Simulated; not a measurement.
# F12Sb2Zr, r2SCAN: a self-consistent calculation at fixed positions

Program: an electronic-structure code (development build), plane waves with its own PAW datasets. The cell is a known structure type with other elements put in, then strained and with its atoms displaced. It was generated, and needn't be a real material.

## Input

Lengths are in Å, energies in eV and positions fractional. Keys for the starting density, mixing and convergence are left out.

```yaml
crystal:
  lattice:
    - [5.139959, -0.009849, 0.004782]
    - [2.533092, 4.885916, 0.001654]
    - [0.130528, 2.676015, 8.411289]
  atoms:
    - { symbol: F, position: [0.951783, 0.234155, 0.58561] }
    - { symbol: F, position: [0.050651, 0.76956, 0.411127] }
    - { symbol: F, position: [0.978902, 0.229691, 0.867736] }
    - { symbol: F, position: [0.002255, 0.773915, 0.148035] }
    - { symbol: Sb, position: [0.211034, 0.986884, 0.740328] }
    - { symbol: Sb, position: [0.719084, 0.018468, 0.22668] }
    - { symbol: F, position: [0.514422, 0.796494, 0.901997] }
    - { symbol: F, position: [0.467616, 0.23073, 0.080185] }
    - { symbol: Zr, position: [0.470801, 0.473471, 0.507909] }
    - { symbol: F, position: [0.456926, 0.795969, 0.611708] }
    - { symbol: F, position: [0.530098, 0.228912, 0.366268] }
    - { symbol: F, position: [0.022996, 0.791537, 0.784608] }
    - { symbol: F, position: [0.934883, 0.221638, 0.225578] }
    - { symbol: F, position: [0.397422, 0.25685, 0.696358] }
    - { symbol: F, position: [0.627609, 0.761616, 0.321442] }
kpoints:
  mp_grid: { grid: [4, 4, 2], shift: [0.0, 0.5, 0.0] }
magnetization:
  spin_polarized: false
scf:
  occupations: { method: fermi_dirac }
  lower_state_search: "off"
hamiltonian:
  pseudopotentials: { kind: paw }
  xc: r2scan
basis:
  ecutwfc: 500
```

## Result

- Free energy: -26906.8163 eV per cell, -1793.7878 eV per atom (its zero depends on the PAW datasets)
- Energy extrapolated to zero smearing: -26906.6969 eV per cell
- Valence electrons: 126
- k-points at the start of the run: 16
- Spin: not polarised

Electrons near each atom are the smooth valence density's integral over a sphere (radii in Å: F 0.96, Sb 1.40, Zr 1.40). The spheres may overlap, only waves up to 11 Å⁻¹ are summed, and the values aren't ionic charges.

| Atom | Electrons |
|---|---|
| F 1 | 6.98 |
| F 2 | 6.84 |
| F 3 | 6.75 |
| F 4 | 6.86 |
| Sb 5 | 15.49 |
| Sb 6 | 16.17 |
| F 7 | 6.81 |
| F 8 | 7.01 |
| Zr 9 | 10.51 |
| F 10 | 6.86 |
| F 11 | 6.89 |
| F 12 | 6.89 |
| F 13 | 6.78 |
| F 14 | 6.84 |
| F 15 | 6.96 |

Long-wave Fourier components of the smooth valence density, as its integral over the cell times exp(-iG·r), in electrons:

| h k l | d, Å | Re | Im |
|---|---|---|---|
| 0 0 1 | 8.412 | -13.0 | 0.37 |
| 0 1 1 | 4.729 | 8.28 | -0.02 |
| 0 1 0 | 4.661 | 25.4 | -2.34 |
| 1 0 0 | 4.529 | -4.77 | 0.39 |
| 1 1 0 | 4.473 | 11.7 | 5.01 |
| 1 1 1 | 4.244 | 21.7 | 4.63 |
| 1 0 -1 | 4.224 | -20.9 | 0.32 |
| 0 0 2 | 4.206 | -24.2 | -2.27 |
| 1 0 1 | 3.786 | 37.1 | 6.32 |
| 0 1 2 | 3.736 | -38.5 | -2.87 |
| 1 1 -1 | 3.708 | -38.9 | -3.04 |
| 0 1 -1 | 3.636 | 9.71 | -1.19 |
| 1 1 2 | 3.346 | 7.95 | -2.75 |
| 1 0 -2 | 3.304 | -8.81 | -4.07 |

This state isn't known to be the ground state.
